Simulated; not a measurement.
# Ge4N4O2, r2SCAN: a self-consistent calculation at fixed positions

Program: an electronic-structure code (development build), plane waves with its own PAW datasets. The cell is a known structure type with other elements put in, at an estimated volume, with no exact symmetry. It was generated, and needn't be a real material.

## Input

Lengths are in Å, energies in eV and positions fractional. Keys for the starting density, mixing and convergence are left out.

```yaml
crystal:
  lattice:
    - [4.63947733, 2.89453585, -0.11285685]
    - [4.61408617, -2.8534089, -0.0128688]
    - [0.06888802, 0.08874002, -5.27655491]
  atoms:
    - { symbol: Ge, position: [0.353199, 0.016669, 0.703045] }
    - { symbol: Ge, position: [0.678133, 0.000949, 0.183399] }
    - { symbol: Ge, position: [0.968511, 0.68808, 0.670375] }
    - { symbol: Ge, position: [0.01164, 0.316685, 0.132494] }
    - { symbol: "N", position: [0.329596, 0.041714, 0.328123] }
    - { symbol: "N", position: [0.675055, 0.947033, 0.856969] }
    - { symbol: "N", position: [0.897919, 0.656836, 0.311092] }
    - { symbol: "N", position: [0.046006, 0.345997, 0.862023] }
    - { symbol: O, position: [0.257496, 0.696351, 0.769686] }
    - { symbol: O, position: [0.719791, 0.236275, 0.26491] }
kpoints:
  mp_grid: { grid: [4, 4, 4], shift: [0.0, 0.0, 0.5] }
magnetization:
  spin_polarized: false
scf:
  occupations: { method: cold, width: 0.0185 }
  lower_state_search: "off"
hamiltonian:
  pseudopotentials: { kind: paw }
  xc: r2scan
basis:
  ecutwfc: 500
```

## Result

- Free energy: -19881.9948 eV per cell, -1988.1995 eV per atom (its zero depends on the PAW datasets)
- Energy extrapolated to zero smearing: -19881.9948 eV per cell
- Valence electrons: 88
- k-points at the start of the run: 32
- Spin: not polarised

Electrons near each atom are the smooth valence density's integral over a sphere (radii in Å: Ge 1.40, N 1.02, O 0.95). The spheres may overlap, only waves up to 11 Å⁻¹ are summed, and the values aren't ionic charges.

| Atom | Electrons |
|---|---|
| Ge 1 | 13.41 |
| Ge 2 | 15.83 |
| Ge 3 | 14.13 |
| Ge 4 | 14.91 |
| N 5 | 4.86 |
| N 6 | 5.22 |
| N 7 | 5.00 |
| N 8 | 5.54 |
| O 9 | 5.74 |
| O 10 | 6.09 |

Long-wave Fourier components of the smooth valence density, as the integral over the cell of the density times exp(-iG·r), in electrons:

| h k l | d, Å | Re | Im |
|---|---|---|---|
| 0 0 1 | 5.273 | 5.70 | 0.77 |
| 1 0 0 | 4.899 | 13.2 | 3.96 |
| 0 1 0 | 4.863 | 16.0 | -1.06 |
| 1 1 0 | 4.625 | -27.6 | 3.04 |
| 1 0 1 | 3.668 | 24.4 | 6.27 |
| 0 1 -1 | 3.602 | 20.1 | -9.57 |
| 0 1 1 | 3.548 | -20.2 | -13.7 |
| 1 1 1 | 3.524 | -1.40 | -6.05 |
| 1 0 -1 | 3.514 | -17.6 | 5.36 |
| 1 1 -1 | 3.433 | -1.17 | -0.36 |
| 1 -1 0 | 2.873 | -24.5 | 1.27 |
| 2 1 0 | 2.726 | -27.3 | -1.96 |
| 1 2 0 | 2.708 | -27.3 | 1.21 |
| 0 0 2 | 2.636 | -32.2 | -14.8 |

This state isn't known to be the ground state.
